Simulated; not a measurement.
# O2K2Br6, revPBE: a self-consistent calculation at fixed positions

Program: an electronic-structure code (development build), plane waves with its own PAW datasets. The cell is a known structure type with other elements put in, at an estimated volume. It was generated, and needn't be a real material.

## Input

Lengths are in Å, energies in eV and positions fractional. Keys for the starting density, mixing and convergence are left out.

```yaml
crystal:
  lattice:
    - [0.0, 3.949282, 0.0]
    - [8.626493, -1.974641, 0.0]
    - [3.823081, 0.0, -8.721639]
  atoms:
    - { symbol: O, position: [0.731, 0.462, 0.579] }
    - { symbol: O, position: [0.269, 0.538, 0.421] }
    - { symbol: K, position: [0.196, 0.392, 0.6849] }
    - { symbol: K, position: [0.804, 0.608, 0.3151] }
    - { symbol: Br, position: [0.33, 0.66, 0.7505] }
    - { symbol: Br, position: [0.67, 0.34, 0.2495] }
    - { symbol: Br, position: [0.6169, 0.2338, 0.9341] }
    - { symbol: Br, position: [0.3831, 0.7662, 0.0659] }
    - { symbol: Br, position: [0.0479, 0.0958, 0.6497] }
    - { symbol: Br, position: [0.9521, 0.9042, 0.3503] }
kpoints:
  mp_grid: { grid: [5, 3, 2], shift: [0.0, 0.5, 0.5] }
magnetization:
  spin_polarized: false
scf:
  occupations: { method: fermi_dirac }
  lower_state_search: "off"
hamiltonian:
  pseudopotentials: { kind: paw }
  xc: revpbe
basis:
  ecutwfc: 420
```

## Result

- Free energy: -20933.7186 eV per cell, -2093.3719 eV per atom (its zero depends on the PAW datasets)
- Energy extrapolated to zero smearing: -20933.3259 eV per cell
- Valence electrons: 72
- k-points at the start of the run: 15
- Spin: not polarised

Electrons near each atom are the smooth valence density's integral over a sphere (radii in Å: O 0.95, K 1.40, Br 1.40). The spheres may overlap, only waves up to 11 Å⁻¹ are summed, and the values aren't ionic charges.

| Atom | Electrons |
|---|---|
| O 1 | 5.32 |
| O 2 | 5.32 |
| K 3 | 8.27 |
| K 4 | 8.27 |
| Br 5 | 5.81 |
| Br 6 | 5.81 |
| Br 7 | 5.82 |
| Br 8 | 5.82 |
| Br 9 | 5.81 |
| Br 10 | 5.81 |

Long-wave Fourier components of the smooth valence density, as its integral over the cell times exp(-iG·r), in electrons:

| h k l | d, Å | Re | Im |
|---|---|---|---|
| 0 0 1 | 8.722 | -12.6 | 0.00 |
| 0 1 0 | 7.901 | -19.0 | 0.00 |
| 0 1 1 | 7.556 | 20.6 | 0.00 |
| 0 1 -1 | 4.950 | 0.17 | 0.00 |
| 0 1 2 | 4.698 | -1.48 | 0.00 |
| 0 0 2 | 4.361 | -9.00 | 0.00 |
| 0 2 1 | 4.306 | -17.4 | 0.00 |
| 0 2 0 | 3.950 | 2.90 | 0.00 |
| 1 0 0 | 3.831 | 0.82 | 0.00 |
| 1 -1 0 | 3.831 | 0.82 | 0.00 |
| 0 2 2 | 3.778 | 6.89 | 0.00 |
| 1 0 1 | 3.641 | 2.11 | 0.00 |
| 1 -1 -1 | 3.641 | 2.11 | 0.00 |
| 1 0 -1 | 3.389 | -19.9 | 0.00 |

This state isn't known to be the ground state.
